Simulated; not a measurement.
# SnNa4P2, PBE: a self-consistent calculation at fixed positions

Program: an electronic-structure code (development build), plane waves with its own PAW datasets. The cell is a known structure type with other elements put in, then strained and with its atoms displaced. It was generated, and needn't be a real material.

## Input

Lengths are in Å, energies in eV and positions fractional. Keys for the starting density, mixing and convergence are left out.

```yaml
crystal:
  lattice:
    - [2.734999, 4.893623, 0.005664]
    - [-2.707195, 4.877571, 0.013857]
    - [-2.729435, 1.638347, 8.937089]
  atoms:
    - { symbol: Sn, position: [0.996923, 0.004701, 0.003249] }
    - { symbol: Na, position: [0.394647, 0.210763, 0.181447] }
    - { symbol: Na, position: [0.611687, 0.780254, 0.822545] }
    - { symbol: P, position: [0.095337, 0.825575, 0.265007] }
    - { symbol: P, position: [0.912994, 0.178014, 0.73481] }
    - { symbol: Na, position: [0.199343, 0.586922, 0.627468] }
    - { symbol: Na, position: [0.805905, 0.408274, 0.377126] }
kpoints:
  mp_grid: { grid: [4, 4, 2], shift: [0.0, 0.5, 0.0] }
magnetization:
  spin_polarized: false
scf:
  occupations: { method: fermi_dirac }
  lower_state_search: "off"
hamiltonian:
  pseudopotentials: { kind: paw }
  xc: pbe
basis:
  ecutwfc: 420
```

## Result

- Free energy: -13481.6500 eV per cell, -1925.9500 eV per atom (its zero depends on the PAW datasets)
- Energy extrapolated to zero smearing: -13481.5798 eV per cell
- Valence electrons: 60
- k-points at the start of the run: 16
- Spin: not polarised

Electrons near each atom are the smooth valence density's integral over a sphere (radii in Å: Sn 1.40, Na 1.40, P 1.39). The spheres may overlap, only waves up to 11 Å⁻¹ are summed, and the values aren't ionic charges.

| Atom | Electrons |
|---|---|
| Sn 1 | 12.35 |
| Na 2 | 8.17 |
| Na 3 | 8.17 |
| P 4 | 4.35 |
| P 5 | 4.30 |
| Na 6 | 8.15 |
| Na 7 | 8.16 |

Long-wave Fourier components of the smooth valence density, as its integral over the cell times exp(-iG·r), in electrons:

| h k l | d, Å | Re | Im |
|---|---|---|---|
| 0 0 1 | 8.930 | 7.40 | -0.17 |
| 1 1 0 | 4.803 | 8.42 | -0.45 |
| 1 0 0 | 4.692 | 9.76 | 0.22 |
| 0 1 1 | 4.674 | 7.93 | -0.80 |
| 1 1 1 | 4.596 | 4.16 | -0.24 |
| 1 0 -1 | 4.491 | 3.61 | 0.35 |
| 0 0 2 | 4.465 | -5.48 | -0.20 |
| 0 1 0 | 4.464 | 4.02 | -0.46 |
| 1 1 -1 | 3.939 | 1.15 | 0.07 |
| 1 0 1 | 3.882 | -0.45 | 0.32 |
| 0 1 2 | 3.879 | 1.12 | -0.82 |
| 1 1 2 | 3.617 | 32.2 | -0.95 |
| 1 0 -2 | 3.562 | 31.7 | 0.93 |
| 0 1 -1 | 3.543 | 32.1 | 0.94 |

This state isn't known to be the ground state.
